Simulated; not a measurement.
# Br6Ti2Cs2, a composed functional: a self-consistent calculation at fixed positions

Program: an electronic-structure code (development build), plane waves with its own PAW datasets. The cell is a slab in vacuum. It was generated, and needn't be a real material.

## Input

Lengths are in Å, energies in eV and positions fractional. Keys for the starting density, mixing and convergence are left out.

```yaml
crystal:
  lattice:
    - [6.624631, 0.0, 0.0]
    - [0.097625, 7.727453, 0.0]
    - [0.0, 0.0, 21.59407827]
  atoms:
    - { symbol: Br, position: [0.214311, 0.485957, 0.55118504] }
    - { symbol: Br, position: [0.706077, 0.223801, 0.60637357] }
    - { symbol: Br, position: [0.201067, 0.005199, 0.55782318] }
    - { symbol: Br, position: [0.754606, 0.018213, 0.45076859] }
    - { symbol: Br, position: [0.241934, 0.258569, 0.39362643] }
    - { symbol: Br, position: [0.741221, 0.517892, 0.45541989] }
    - { symbol: Ti, position: [0.975044, 0.256141, 0.50467884] }
    - { symbol: Ti, position: [0.475977, 0.238465, 0.50312137] }
    - { symbol: Cs, position: [0.705392, 0.760255, 0.60624755] }
    - { symbol: Cs, position: [0.225862, 0.761914, 0.39832754] }
kpoints:
  mp_grid: { grid: [3, 3, 1], shift: [0.5, 0.5, 0.0] }
magnetization:
  spin_polarized: false
scf:
  occupations: { method: fermi_dirac }
  lower_state_search: "off"
hamiltonian:
  pseudopotentials: { kind: paw }
  xc: { exchange: { slater: 0.33, pbe: 0.67 }, correlation: lyp }
efield:
  axis: 3
  dipole_correction: true
  amplitude: 0.165
basis:
  ecutwfc: 420
```

## Result

- Free energy: -32589.4238 eV per cell, -3258.9424 eV per atom (its zero depends on the PAW datasets)
- Energy extrapolated to zero smearing: -32589.1692 eV per cell
- Valence electrons: 84
- k-points at the start of the run: 5
- Spin: not polarised

Electrons near each atom are the smooth valence density's integral over a sphere (radii in Å: Br 1.40, Ti 1.40, Cs 1.40). The spheres may overlap, only waves up to 11 Å⁻¹ are summed, and the values aren't ionic charges.

| Atom | Electrons |
|---|---|
| Br 1 | 6.09 |
| Br 2 | 6.06 |
| Br 3 | 6.07 |
| Br 4 | 6.09 |
| Br 5 | 6.03 |
| Br 6 | 6.05 |
| Ti 7 | 10.67 |
| Ti 8 | 10.58 |
| Cs 9 | 6.64 |
| Cs 10 | 6.64 |

Long-wave Fourier components of the smooth valence density, as the integral over the cell of the density times exp(-iG·r), in electrons:

| h k l | d, Å | Re | Im |
|---|---|---|---|
| 0 0 1 | 21.594 | -74.7 | 1.33 |
| 0 0 2 | 10.797 | 51.3 | -2.17 |
| 0 1 0 | 7.728 | 2.06 | -20.5 |
| 0 1 1 | 7.276 | -1.04 | 21.3 |
| 0 1 -1 | 7.276 | -2.06 | 19.5 |
| 0 0 3 | 7.198 | -24.8 | 2.31 |
| 1 0 0 | 6.624 | 0.78 | 0.06 |
| 1 0 1 | 6.333 | -8.84 | -1.92 |
| 1 0 -1 | 6.333 | 6.70 | 1.52 |
| 0 1 2 | 6.284 | -0.94 | -21.5 |
| 0 1 -2 | 6.284 | 1.47 | -18.8 |
| 1 0 2 | 5.646 | 11.1 | 2.79 |
| 1 0 -2 | 5.646 | -7.73 | -1.62 |
| 0 0 4 | 5.399 | 5.71 | -1.94 |

This state isn't known to be the ground state.
